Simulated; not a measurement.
# Cd2Cl4, PBE: a self-consistent calculation at fixed positions

Program: an electronic-structure code (development build), plane waves with its own PAW datasets. The cell is strained, with displaced atoms. It was generated, and needn't be a real material.

## Input

Lengths are in Å, energies in eV and positions fractional. Keys for the starting density, mixing and convergence are left out.

```yaml
crystal:
  lattice:
    - [5.93545, 3.403435, -0.016844]
    - [-1.955109, 3.362949, -0.003286]
    - [1.968235, 1.122826, 5.982336]
  atoms:
    - { symbol: Cd, position: [0.980397, 0.963201, 0.016664], spin: 0.1667 }
    - { symbol: Cd, position: [0.509285, 0.531311, 0.995701], spin: 0.1667 }
    - { symbol: Cl, position: [0.243566, 0.511249, 0.739943], spin: 0.1667 }
    - { symbol: Cl, position: [0.731873, 0.021929, 0.815588], spin: 0.1667 }
    - { symbol: Cl, position: [0.230356, 0.939969, 0.255317], spin: 0.1667 }
    - { symbol: Cl, position: [0.700422, 0.500821, 0.279415], spin: 0.1667 }
kpoints:
  mp_grid: { grid: [3, 5, 3], shift: [0.5, 0.5, 0.0] }
magnetization:
  spin_polarized: true
scf:
  occupations: { method: fermi_dirac, width: 0.0303 }
hamiltonian:
  pseudopotentials: { kind: paw }
  xc: pbe
basis:
  ecutwfc: 420
total_charge: -1.0
```

## Result

- Free energy: -20825.5928 eV per cell, -3470.9321 eV per atom (its zero depends on the PAW datasets)
- Energy extrapolated to zero smearing: -20825.5841 eV per cell
- Valence electrons: 69
- k-points at the start of the run: 23
- Spin: collinear, with every site's spin moment under 0.01 μB

Electrons near each atom are the smooth valence density's integral over a sphere (radii in Å: Cd 1.40, Cl 1.28). The spheres may overlap, only waves up to 11 Å⁻¹ are summed, and the values aren't ionic charges.

| Atom | Electrons |
|---|---|
| Cd 1 | 18.71 |
| Cd 2 | 18.75 |
| Cl 3 | 6.22 |
| Cl 4 | 6.34 |
| Cl 5 | 6.24 |
| Cl 6 | 6.25 |

Long-wave Fourier components of the smooth valence density, as its integral over the cell times exp(-iG·r), in electrons:

| h k l | d, Å | Re | Im |
|---|---|---|---|
| 1 0 0 | 6.404 | -1.64 | 2.87 |
| 0 0 1 | 5.988 | 36.0 | -1.83 |
| 1 0 1 | 5.430 | 0.35 | 3.33 |
| 0 1 0 | 3.890 | -0.48 | 8.02 |
| 1 0 -1 | 3.763 | -0.51 | 5.67 |
| 2 0 1 | 3.357 | 25.8 | 0.41 |
| 1 -1 0 | 3.332 | 27.2 | 0.60 |
| 1 1 0 | 3.317 | 30.6 | 2.02 |
| 0 1 -1 | 3.264 | 0.28 | 7.67 |
| 0 1 1 | 3.260 | 4.18 | 3.72 |
| 2 0 0 | 3.202 | 13.0 | -2.60 |
| 1 0 2 | 3.174 | -3.55 | -0.24 |
| 1 -1 1 | 3.171 | 12.4 | -0.12 |
| 1 1 1 | 3.154 | 12.7 | -0.40 |

This state isn't known to be the ground state.
